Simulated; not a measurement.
# Br8PdGa2, PBE: a self-consistent calculation at fixed positions

Program: an electronic-structure code (development build), plane waves with its own PAW datasets. The cell is strained, with displaced atoms. It was generated, and needn't be a real material.

## Input

Lengths are in Å, energies in eV and positions fractional. Keys for the starting density, mixing and convergence are left out.

```yaml
crystal:
  lattice:
    - [6.259766, 4.008206, 0.001348]
    - [6.193448, -3.904163, 0.041084]
    - [0.528609, 0.040009, -6.975378]
  atoms:
    - { symbol: Br, position: [0.372978, 0.881794, 0.843655] }
    - { symbol: Br, position: [0.068707, 0.671365, 0.131733] }
    - { symbol: Br, position: [0.668585, 0.130276, 0.134538] }
    - { symbol: Br, position: [0.908323, 0.340791, 0.898948] }
    - { symbol: Br, position: [0.388875, 0.356111, 0.693216] }
    - { symbol: Br, position: [0.608176, 0.581285, 0.285672] }
    - { symbol: Pd, position: [0.989125, 0.02105, 0.95598] }
    - { symbol: Br, position: [0.13329, 0.151741, 0.318113] }
    - { symbol: Br, position: [0.816899, 0.841706, 0.646476] }
    - { symbol: Ga, position: [0.211004, 0.222121, 0.640778] }
    - { symbol: Ga, position: [0.792813, 0.792025, 0.320358] }
kpoints:
  mp_grid: { grid: [3, 3, 3], shift: [0.0, 0.5, 0.0] }
magnetization:
  spin_polarized: false
scf:
  occupations: { method: fermi_dirac, width: 0.1066 }
  lower_state_search: "off"
hamiltonian:
  pseudopotentials: { kind: paw }
  xc: pbe
basis:
  ecutwfc: 420
```

## Result

- Free energy: -36809.2868 eV per cell, -3346.2988 eV per atom (its zero depends on the PAW datasets)
- Energy extrapolated to zero smearing: -36809.2835 eV per cell
- Valence electrons: 100
- k-points at the start of the run: 14
- Spin: not polarised

Electrons near each atom are the smooth valence density's integral over a sphere (radii in Å: Br 1.40, Pd 1.40, Ga 1.40). The spheres may overlap, only waves up to 11 Å⁻¹ are summed, and the values aren't ionic charges.

| Atom | Electrons |
|---|---|
| Br 1 | 6.00 |
| Br 2 | 6.15 |
| Br 3 | 6.09 |
| Br 4 | 6.29 |
| Br 5 | 6.34 |
| Br 6 | 6.03 |
| Pd 7 | 17.40 |
| Br 8 | 6.00 |
| Br 9 | 6.06 |
| Ga 10 | 12.26 |
| Ga 11 | 12.11 |

Long-wave Fourier components of the smooth valence density, as its integral over the cell times exp(-iG·r), in electrons:

| h k l | d, Å | Re | Im |
|---|---|---|---|
| 0 0 1 | 6.977 | 9.62 | 1.63 |
| 1 0 0 | 6.721 | 22.7 | 3.56 |
| 0 1 0 | 6.625 | 21.5 | -4.00 |
| 1 1 0 | 6.210 | -5.65 | -0.71 |
| 1 0 1 | 4.960 | 33.6 | 4.38 |
| 0 1 1 | 4.878 | 29.2 | 3.93 |
| 1 1 1 | 4.814 | 32.6 | -1.21 |
| 0 1 -1 | 4.734 | -5.88 | -5.08 |
| 1 0 -1 | 4.729 | -5.63 | 3.58 |
| 1 1 -1 | 4.481 | 20.4 | -2.66 |
| 1 -1 0 | 3.956 | 35.0 | 2.97 |
| 2 1 0 | 3.692 | -6.22 | 1.81 |
| 1 2 0 | 3.644 | -3.77 | -2.30 |
| 0 0 2 | 3.488 | -7.49 | 2.71 |

This state isn't known to be the ground state.
